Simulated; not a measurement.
# Si2Pt2Th, r2SCAN: a self-consistent calculation at fixed positions

Program: an electronic-structure code (development build), plane waves with its own PAW datasets. The cell is strained, with displaced atoms. It was generated, and needn't be a real material.

## Input

Lengths are in Å, energies in eV and positions fractional. Keys for the starting density, mixing and convergence are left out.

```yaml
crystal:
  lattice:
    - [0.006543, 4.351941, -0.006869]
    - [4.348247, 0.006543, 0.005031]
    - [2.171611, 2.187139, -4.997115]
  atoms:
    - { symbol: Si, position: [0.29518, 0.375895, 0.318537] }
    - { symbol: Si, position: [0.618843, 0.608116, 0.784027] }
    - { symbol: Pt, position: [0.728643, 0.256644, 0.510295] }
    - { symbol: Pt, position: [0.284939, 0.697228, 0.507649] }
    - { symbol: Th, position: [0.966693, 0.033448, 0.04525] }
kpoints:
  mp_grid: { grid: [5, 5, 4], shift: [0.0, 0.0, 0.0] }
magnetization:
  spin_polarized: false
scf:
  occupations: { method: fermi_dirac }
  lower_state_search: "off"
hamiltonian:
  pseudopotentials: { kind: paw }
  xc: r2scan
basis:
  ecutwfc: 500
```

## Result

- Free energy: -39600.2862 eV per cell, -7920.0572 eV per atom (its zero depends on the PAW datasets)
- Energy extrapolated to zero smearing: -39600.2515 eV per cell
- Valence electrons: 56
- k-points at the start of the run: 51
- Spin: not polarised

Electrons near each atom are the smooth valence density's integral over a sphere (radii in Å: Si 1.40, Pt 1.40, Th 1.40). The spheres may overlap, only waves up to 11 Å⁻¹ are summed, and the values aren't ionic charges.

| Atom | Electrons |
|---|---|
| Si 1 | 4.33 |
| Si 2 | 3.46 |
| Pt 3 | 17.32 |
| Pt 4 | 17.42 |
| Th 5 | 8.45 |

Long-wave Fourier components of the smooth valence density, as its integral over the cell times exp(-iG·r), in electrons:

| h k l | d, Å | Re | Im |
|---|---|---|---|
| 0 0 1 | 4.996 | -22.9 | -0.35 |
| 1 0 1 | 3.995 | 7.36 | -0.75 |
| 0 1 0 | 3.990 | -2.02 | -2.16 |
| 1 0 0 | 3.985 | -0.84 | 0.93 |
| 0 1 1 | 3.984 | 8.27 | -1.82 |
| 1 1 1 | 3.081 | -16.3 | -2.19 |
| 1 -1 0 | 3.071 | -14.8 | 6.09 |
| 1 0 2 | 2.649 | 0.48 | -0.90 |
| 0 1 -1 | 2.647 | 7.02 | 1.24 |
| 0 1 2 | 2.641 | -0.96 | -2.78 |
| 1 0 -1 | 2.641 | 6.90 | 2.06 |
| 1 1 2 | 2.623 | 21.2 | -1.60 |
| 1 1 0 | 2.622 | 21.3 | 1.88 |
| 1 -1 1 | 2.621 | 20.1 | -4.04 |

This state isn't known to be the ground state.
